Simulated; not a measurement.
# Zn2Sc2, a composed functional: a self-consistent calculation at fixed positions

Program: an electronic-structure code (development build), plane waves with its own PAW datasets. The cell is a known structure type with other elements put in, at an estimated volume, with no exact symmetry. It was generated, and needn't be a real material.

## Input

Lengths are in Å, energies in eV and positions fractional. Keys for the starting density, mixing and convergence are left out.

```yaml
crystal:
  lattice:
    - [-0.00699061, 3.31471351, 3.42967596]
    - [3.2809705, 0.04041618, 3.38227017]
    - [3.33060831, 3.31694453, -0.00922163]
  atoms:
    - { symbol: Zn, position: [0.483366, 0.528023, 0.49003] }
    - { symbol: Zn, position: [0.793736, 0.739115, 0.778251] }
    - { symbol: Sc, position: [0.998412, 0.057759, 0.976078] }
    - { symbol: Sc, position: [0.220174, 0.263466, 0.278591] }
kpoints:
  mp_grid: { grid: [5, 5, 5], shift: [0.0, 0.0, 0.0] }
magnetization:
  spin_polarized: false
scf:
  occupations: { method: fermi_dirac }
  lower_state_search: "off"
hamiltonian:
  pseudopotentials: { kind: paw }
  xc:
    exchange: { pbe: { weight: 1.0, kappa: 1.062, mu: 0.2333 } }
    correlation: lyp
basis:
  ecutwfc: 420
```

## Result

- Free energy: -10941.5780 eV per cell, -2735.3945 eV per atom (its zero depends on the PAW datasets)
- Energy extrapolated to zero smearing: -10941.4851 eV per cell
- Valence electrons: 46
- k-points at the start of the run: 63
- Spin: not polarised

Electrons near each atom are the smooth valence density's integral over a sphere (radii in Å: Zn 1.40, Sc 1.40). The spheres may overlap, only waves up to 11 Å⁻¹ are summed, and the values aren't ionic charges.

| Atom | Electrons |
|---|---|
| Zn 1 | 11.32 |
| Zn 2 | 11.34 |
| Sc 3 | 9.69 |
| Sc 4 | 9.67 |

Long-wave Fourier components of the smooth valence density, as its integral over the cell times exp(-iG·r), in electrons:

| h k l | d, Å | Re | Im |
|---|---|---|---|
| 0 0 1 | 3.877 | -1.70 | 2.49 |
| 1 0 0 | 3.872 | 2.18 | 0.80 |
| 1 1 1 | 3.863 | -5.11 | -2.72 |
| 0 1 0 | 3.801 | -3.61 | 0.92 |
| 1 1 0 | 3.410 | -0.23 | -1.97 |
| 0 1 1 | 3.309 | 0.08 | 0.31 |
| 1 0 1 | 3.295 | 0.69 | 6.43 |
| 1 0 -1 | 2.395 | 24.4 | 0.71 |
| 2 1 1 | 2.383 | 23.0 | -4.17 |
| 0 1 -1 | 2.356 | 23.3 | -1.92 |
| 1 2 1 | 2.355 | 23.1 | -7.02 |
| 1 1 2 | 2.350 | 23.0 | -4.96 |
| 1 -1 0 | 2.320 | 23.0 | 2.72 |
| 2 1 0 | 2.058 | -6.63 | -3.27 |

This state isn't known to be the ground state.
